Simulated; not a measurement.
# LiBr, PBEsol: a self-consistent calculation at fixed positions

Program: an electronic-structure code (development build), plane waves with its own PAW datasets. The cell is a known structure type with other elements put in, at an estimated volume. It was generated, and needn't be a real material.

## Input

Lengths are in Å, energies in eV and positions fractional. Keys for the starting density, mixing and convergence are left out.

```yaml
crystal:
  lattice:
    - [0.0, 2.691264, 2.691264]
    - [2.691264, 0.0, 2.691264]
    - [2.691264, 2.691264, 0.0]
  atoms:
    - { symbol: Li, position: [0.0, 0.0, 0.0] }
    - { symbol: Br, position: [0.5, 0.5, 0.5] }
kpoints:
  mp_grid: { grid: [6, 6, 6], shift: [0.0, 0.0, 0.0] }
magnetization:
  spin_polarized: false
scf:
  occupations: { method: fermi_dirac }
  lower_state_search: "off"
hamiltonian:
  pseudopotentials: { kind: paw }
  xc: pbesol
basis:
  ecutwfc: 420
```

## Result

- Free energy: -2942.5859 eV per cell, -1471.2929 eV per atom (its zero depends on the PAW datasets)
- Energy extrapolated to zero smearing: -2942.5859 eV per cell
- Valence electrons: 10
- k-points at the start of the run: 16
- Spin: not polarised

Electrons near each atom are the smooth valence density's integral over a sphere (radii in Å: Li 1.40, Br 1.40). The spheres may overlap, only waves up to 11 Å⁻¹ are summed, and the values aren't ionic charges.

| Atom | Electrons |
|---|---|
| Li 1 | 2.63 |
| Br 2 | 6.15 |

Long-wave Fourier components of the smooth valence density, as its integral over the cell times exp(-iG·r), in electrons:

| h k l | d, Å | Re | Im |
|---|---|---|---|
| 0 0 1 | 3.108 | -1.23 | 0.00 |
| 0 1 0 | 3.108 | -1.23 | 0.00 |
| 1 0 0 | 3.108 | -1.23 | 0.00 |
| 1 1 1 | 3.108 | -1.23 | 0.00 |
| 0 1 1 | 2.691 | 3.99 | 0.00 |
| 1 0 1 | 2.691 | 3.99 | 0.00 |
| 1 1 0 | 2.691 | 3.99 | 0.00 |
| 0 1 -1 | 1.903 | 1.99 | 0.00 |
| 1 0 -1 | 1.903 | 1.99 | 0.00 |
| 1 1 2 | 1.903 | 1.99 | 0.00 |
| 1 2 1 | 1.903 | 1.99 | 0.00 |
| 1 -1 0 | 1.903 | 1.99 | 0.00 |
| 2 1 1 | 1.903 | 1.99 | 0.00 |
| 0 1 2 | 1.623 | 1.28 | 0.00 |

This state isn't known to be the ground state.
